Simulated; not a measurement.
# AuAl2, PBE with spin-orbit coupling: a self-consistent calculation at fixed positions

Program: an electronic-structure code (development build), plane waves with its own PAW datasets. The cell is a known structure type with other elements put in, at an estimated volume. It was generated, and needn't be a real material.

## Input

Lengths are in Å, energies in eV and positions fractional. Keys for the starting density, mixing and convergence are left out.

```yaml
crystal:
  lattice:
    - [0.0, 2.960776, 2.960776]
    - [2.960776, 0.0, 2.960776]
    - [2.960776, 2.960776, 0.0]
  atoms:
    - { symbol: Au, position: [0.0, 0.0, 0.0] }
    - { symbol: Al, position: [0.25, 0.25, 0.25] }
    - { symbol: Al, position: [0.75, 0.75, 0.75] }
kpoints:
  mp_grid: { grid: [5, 5, 5], shift: [0.0, 0.0, 0.0] }
magnetization:
  noncollinear: true
  spin_orbit: true
scf:
  occupations: { method: fermi_dirac }
hamiltonian:
  pseudopotentials: { kind: paw_fr }
  xc: pbe
basis:
  ecutwfc: 420
```

## Result

- Free energy: -14263.2052 eV per cell, -4754.4017 eV per atom (its zero depends on the PAW datasets)
- Energy extrapolated to zero smearing: -14263.1939 eV per cell
- Valence electrons: 25
- k-points at the start of the run: 10
- Spin: spinor wavefunctions, with every site's spin moment under 0.01 μB

Electrons near each atom are the smooth valence density's integral over a sphere (radii in Å: Au 1.40, Al 1.40). The spheres may overlap, only waves up to 11 Å⁻¹ are summed, and the values aren't ionic charges.

| Atom | Electrons |
|---|---|
| Au 1 | 18.30 |
| Al 2 | 2.31 |
| Al 3 | 2.31 |

Long-wave Fourier components of the smooth valence density, as its integral over the cell times exp(-iG·r), in electrons:

| h k l | d, Å | Re | Im |
|---|---|---|---|
| 0 0 1 | 3.419 | 13.0 | 0.00 |
| 0 1 0 | 3.419 | 13.0 | 0.00 |
| 1 0 0 | 3.419 | 13.0 | 0.00 |
| 1 1 1 | 3.419 | 13.0 | 0.00 |
| 0 1 1 | 2.961 | 10.6 | 0.00 |
| 1 0 1 | 2.961 | 10.6 | 0.00 |
| 1 1 0 | 2.961 | 10.6 | 0.00 |
| 1 2 1 | 2.094 | 7.24 | 0.00 |
| 2 1 1 | 2.094 | 7.24 | 0.00 |
| 0 1 -1 | 2.094 | 7.24 | 0.00 |
| 1 0 -1 | 2.094 | 7.24 | 0.00 |
| 1 1 2 | 2.094 | 7.24 | 0.00 |
| 1 -1 0 | 2.094 | 7.24 | 0.00 |
| 1 1 -1 | 1.785 | 5.52 | 0.00 |

This state isn't known to be the ground state.
